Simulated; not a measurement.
# F6SiBa, PBE: a self-consistent calculation at fixed positions

Program: an electronic-structure code (development build), plane waves with its own PAW datasets. The cell is strained, with displaced atoms. It was generated, and needn't be a real material.

## Input

Lengths are in Å, energies in eV and positions fractional. Keys for the starting density, mixing and convergence are left out.

```yaml
crystal:
  lattice:
    - [3.809795, 2.212352, 2.476119]
    - [-3.501615, 2.035263, 2.15955]
    - [0.000726, -4.039825, 2.133428]
  atoms:
    - { symbol: F, position: [0.247441, 0.945915, 0.249989] }
    - { symbol: F, position: [0.265099, 0.210476, 0.887031] }
    - { symbol: F, position: [0.934331, 0.284135, 0.239772] }
    - { symbol: F, position: [0.75944, 0.072854, 0.691368] }
    - { symbol: F, position: [0.104157, 0.760959, 0.78775] }
    - { symbol: F, position: [0.725765, 0.749145, 0.128498] }
    - { symbol: Si, position: [0.999196, 0.000311, 0.959066] }
    - { symbol: Ba, position: [0.511958, 0.483595, 0.522215] }
kpoints:
  mp_grid: { grid: [4, 4, 4], shift: [0.5, 0.0, 0.5] }
magnetization:
  spin_polarized: false
scf:
  occupations: { method: fermi_dirac }
  lower_state_search: "off"
hamiltonian:
  pseudopotentials: { kind: paw }
  xc: pbe
basis:
  ecutwfc: 420
```

## Result

- Free energy: -11444.3763 eV per cell, -1430.5470 eV per atom (its zero depends on the PAW datasets)
- Energy extrapolated to zero smearing: -11444.3763 eV per cell
- Valence electrons: 56
- k-points at the start of the run: 32
- Spin: not polarised

Electrons near each atom are the smooth valence density's integral over a sphere (radii in Å: F 0.96, Si 1.40, Ba 1.40). The spheres may overlap, only waves up to 11 Å⁻¹ are summed, and the values aren't ionic charges.

| Atom | Electrons |
|---|---|
| F 1 | 6.81 |
| F 2 | 6.86 |
| F 3 | 6.76 |
| F 4 | 6.80 |
| F 5 | 6.96 |
| F 6 | 6.71 |
| Si 7 | 8.41 |
| Ba 8 | 7.35 |

Long-wave Fourier components of the smooth valence density, as the integral over the cell of the density times exp(-iG·r), in electrons:

| h k l | d, Å | Re | Im |
|---|---|---|---|
| 1 0 0 | 4.906 | 5.78 | -0.95 |
| 0 1 0 | 4.445 | 8.38 | -0.94 |
| 0 0 1 | 4.419 | 4.92 | 0.08 |
| 1 0 -1 | 3.644 | 3.65 | -2.94 |
| 1 -1 0 | 3.642 | 6.48 | -2.31 |
| 0 1 -1 | 3.506 | 3.71 | 0.50 |
| 1 1 0 | 3.030 | 2.82 | -3.35 |
| 1 0 1 | 3.012 | 6.80 | -3.85 |
| 1 1 -1 | 2.861 | 8.44 | -6.38 |
| 0 1 1 | 2.859 | 3.93 | 3.37 |
| 1 -1 1 | 2.845 | 5.72 | -2.65 |
| 1 -1 -1 | 2.777 | 4.10 | -2.93 |
| 2 0 0 | 2.453 | -11.9 | -1.67 |
| 2 0 -1 | 2.341 | -11.6 | -0.09 |

This state isn't known to be the ground state.
